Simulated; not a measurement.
# GaF3, PBE: a self-consistent calculation at fixed positions

Program: an electronic-structure code (development build), plane waves with its own PAW datasets. The system is an isolated atom, molecule or cluster in a periodic box.

## Input

Lengths are in Å, energies in eV and positions fractional. Keys for the starting density, mixing and convergence are left out.

```yaml
crystal:
  lattice:
    - [11.418513, 0.0, 0.0]
    - [0.0, 11.418513, 0.0]
    - [0.0, 0.0, 11.418513]
  atoms:
    - { symbol: Ga, position: [0.5, 0.5, 0.5] }
    - { symbol: F, position: [0.641927694, 0.5, 0.558306283] }
    - { symbol: F, position: [0.429036153, 0.622912988, 0.558306283] }
    - { symbol: F, position: [0.429036153, 0.377087012, 0.558306283] }
kpoints:
  mp_grid: { grid: [1, 1, 1], shift: [0.0, 0.0, 0.0] }
magnetization:
  spin_polarized: false
scf:
  occupations: { method: cold, width: 0.013 }
  lower_state_search: "off"
hamiltonian:
  pseudopotentials: { kind: paw }
  xc: pbe
basis:
  ecutwfc: 420
```

## Result

- Free energy: -6207.3684 eV per cell, -1551.8421 eV per atom (its zero depends on the PAW datasets)
- Energy extrapolated to zero smearing: -6207.3684 eV per cell
- Valence electrons: 34
- k-points at the start of the run: 1
- Spin: not polarised

Electrons near each atom are the smooth valence density's integral over a sphere (radii in Å: Ga 1.40, F 0.96). The spheres may overlap, only waves up to 11 Å⁻¹ are summed, and the values aren't ionic charges.

| Atom | Electrons |
|---|---|
| Ga 1 | 13.27 |
| F 2 | 6.68 |
| F 3 | 6.68 |
| F 4 | 6.68 |

Long-wave Fourier components of the smooth valence density, as its integral over the cell times exp(-iG·r), in electrons:

| h k l | d, Å | Re | Im |
|---|---|---|---|
| 0 0 1 | 11.418 | -31.8 | 7.78 |
| 0 1 0 | 11.418 | -29.1 | 0.00 |
| 1 0 0 | 11.418 | -29.1 | -0.60 |
| 0 1 1 | 8.074 | 27.4 | -6.19 |
| 0 1 -1 | 8.074 | 27.4 | 6.19 |
| 1 0 1 | 8.074 | 27.6 | -5.63 |
| 1 0 -1 | 8.074 | 27.2 | 6.74 |
| 1 1 0 | 8.074 | 24.9 | -1.13 |
| 1 -1 0 | 8.074 | 24.9 | -1.13 |
| 1 1 1 | 6.593 | -23.1 | 5.83 |
| 1 1 -1 | 6.593 | -23.9 | -3.77 |
| 1 -1 1 | 6.593 | -23.1 | 5.83 |
| 1 -1 -1 | 6.593 | -23.9 | -3.77 |
| 0 0 2 | 5.709 | 26.0 | -13.6 |

This state isn't known to be the ground state.
